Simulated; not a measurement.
# CdO, PBE: a self-consistent calculation at fixed positions

Program: an electronic-structure code (development build), plane waves with its own PAW datasets. The cell is a known structure type with other elements put in, at an estimated volume. It was generated, and needn't be a real material.

## Input

Lengths are in Å, energies in eV and positions fractional. Keys for the starting density, mixing and convergence are left out.

```yaml
crystal:
  lattice:
    - [2.84658, 0.0, 0.0]
    - [0.0, 2.84658, 0.0]
    - [0.0, 0.0, 3.413902]
  atoms:
    - { symbol: Cd, position: [0.0, 0.0, 0.0] }
    - { symbol: O, position: [0.5, 0.5, 0.5] }
kpoints:
  mp_grid: { grid: [6, 6, 5], shift: [0.0, 0.0, 0.0] }
magnetization:
  spin_polarized: false
scf:
  occupations: { method: cold, width: 0.0143 }
  lower_state_search: "off"
hamiltonian:
  pseudopotentials: { kind: paw }
  xc: pbe
basis:
  ecutwfc: 420
```

## Result

- Free energy: -8820.1579 eV per cell, -4410.0789 eV per atom (its zero depends on the PAW datasets)
- Energy extrapolated to zero smearing: -8820.1578 eV per cell
- Valence electrons: 26
- k-points at the start of the run: 30
- Spin: not polarised

Electrons near each atom are the smooth valence density's integral over a sphere (radii in Å: Cd 1.40, O 0.95). The spheres may overlap, only waves up to 11 Å⁻¹ are summed, and the values aren't ionic charges.

| Atom | Electrons |
|---|---|
| Cd 1 | 18.54 |
| O 2 | 5.44 |

Long-wave Fourier components of the smooth valence density, as its integral over the cell times exp(-iG·r), in electrons:

| h k l | d, Å | Re | Im |
|---|---|---|---|
| 0 0 1 | 3.414 | 9.63 | 0.00 |
| 0 1 0 | 2.847 | 8.65 | 0.00 |
| 1 0 0 | 2.847 | 8.65 | 0.00 |
| 0 1 1 | 2.186 | 13.6 | 0.00 |
| 0 1 -1 | 2.186 | 13.6 | 0.00 |
| 1 0 1 | 2.186 | 13.6 | 0.00 |
| 1 0 -1 | 2.186 | 13.6 | 0.00 |
| 1 1 0 | 2.013 | 12.3 | 0.00 |
| 1 -1 0 | 2.013 | 12.3 | 0.00 |
| 1 1 1 | 1.734 | 5.34 | 0.00 |
| 1 1 -1 | 1.734 | 5.34 | 0.00 |
| 1 -1 1 | 1.734 | 5.34 | 0.00 |
| 1 -1 -1 | 1.734 | 5.34 | 0.00 |
| 0 0 2 | 1.707 | 9.75 | 0.00 |

This state isn't known to be the ground state.
